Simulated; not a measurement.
# B8Ir6Sc2, PBE: a self-consistent calculation at fixed positions

Program: an electronic-structure code (development build), plane waves with its own PAW datasets. The cell is strained, with displaced atoms. It was generated, and needn't be a real material.

## Input

Lengths are in Å, energies in eV and positions fractional. Keys for the starting density, mixing and convergence are left out.

```yaml
crystal:
  lattice:
    - [7.598133, 0.028226, 0.065298]
    - [-3.774623, 6.605023, -0.073036]
    - [0.029667, -0.021188, 3.498034]
  atoms:
    - { symbol: B, position: [0.412351, 0.445328, 0.192924] }
    - { symbol: B, position: [0.939365, 0.390734, 0.746079] }
    - { symbol: B, position: [0.54191, 0.94047, 0.280041] }
    - { symbol: B, position: [0.580712, 0.5487, 0.746892] }
    - { symbol: B, position: [0.054492, 0.598405, 0.286167] }
    - { symbol: B, position: [0.460546, 0.074463, 0.73421] }
    - { symbol: Ir, position: [0.079149, 0.322187, 0.217542] }
    - { symbol: Ir, position: [0.765632, 0.080557, 0.743616] }
    - { symbol: Ir, position: [0.653576, 0.756216, 0.247199] }
    - { symbol: Ir, position: [0.939209, 0.693961, 0.745832] }
    - { symbol: Ir, position: [0.262723, 0.926849, 0.206167] }
    - { symbol: Ir, position: [0.325194, 0.262932, 0.726279] }
    - { symbol: Sc, position: [0.661491, 0.360844, 0.215875] }
    - { symbol: Sc, position: [0.348765, 0.667308, 0.758351] }
    - { symbol: B, position: [0.012098, 0.996403, 0.976719] }
    - { symbol: B, position: [0.002375, 0.001705, 0.522143] }
kpoints:
  mp_grid: { grid: [3, 3, 5], shift: [0.5, 0.0, 0.0] }
magnetization:
  spin_polarized: false
scf:
  occupations: { method: fermi_dirac }
  lower_state_search: "off"
hamiltonian:
  pseudopotentials: { kind: paw }
  xc: pbe
basis:
  ecutwfc: 420
```

## Result

- Free energy: -77137.6325 eV per cell, -4821.1020 eV per atom (its zero depends on the PAW datasets)
- Energy extrapolated to zero smearing: -77137.5768 eV per cell
- Valence electrons: 148
- k-points at the start of the run: 23
- Spin: not polarised

Electrons near each atom are the smooth valence density's integral over a sphere (radii in Å: B 1.15, Ir 1.40, Sc 1.40). The spheres may overlap, only waves up to 11 Å⁻¹ are summed, and the values aren't ionic charges.

| Atom | Electrons |
|---|---|
| B 1 | 3.39 |
| B 2 | 3.07 |
| B 3 | 3.31 |
| B 4 | 3.21 |
| B 5 | 3.03 |
| B 6 | 3.04 |
| Ir 7 | 16.33 |
| Ir 8 | 16.35 |
| Ir 9 | 16.49 |
| Ir 10 | 16.28 |
| Ir 11 | 16.37 |
| Ir 12 | 16.56 |
| Sc 13 | 9.84 |
| Sc 14 | 9.92 |
| B 15 | 3.25 |
| B 16 | 3.20 |

Long-wave Fourier components of the smooth valence density, as its integral over the cell times exp(-iG·r), in electrons:

| h k l | d, Å | Re | Im |
|---|---|---|---|
| 0 1 0 | 6.619 | 4.18 | 0.61 |
| 1 0 0 | 6.611 | 1.90 | -2.49 |
| 1 -1 0 | 6.568 | 7.52 | 3.52 |
| 1 1 0 | 3.828 | -11.3 | -1.28 |
| 1 -2 0 | 3.803 | -15.8 | 3.72 |
| 2 -1 0 | 3.799 | -16.5 | -1.43 |
| 0 0 1 | 3.498 | 4.77 | 1.35 |
| 0 2 0 | 3.309 | -20.4 | 4.40 |
| 2 0 0 | 3.305 | -13.2 | 1.13 |
| 2 -2 0 | 3.284 | -24.2 | 3.24 |
| 1 -1 1 | 3.114 | 0.20 | 1.16 |
| 0 1 -1 | 3.108 | -2.73 | -1.05 |
| 1 0 1 | 3.103 | -1.65 | 1.41 |
| 1 0 -1 | 3.080 | 2.82 | -5.85 |

This state isn't known to be the ground state.
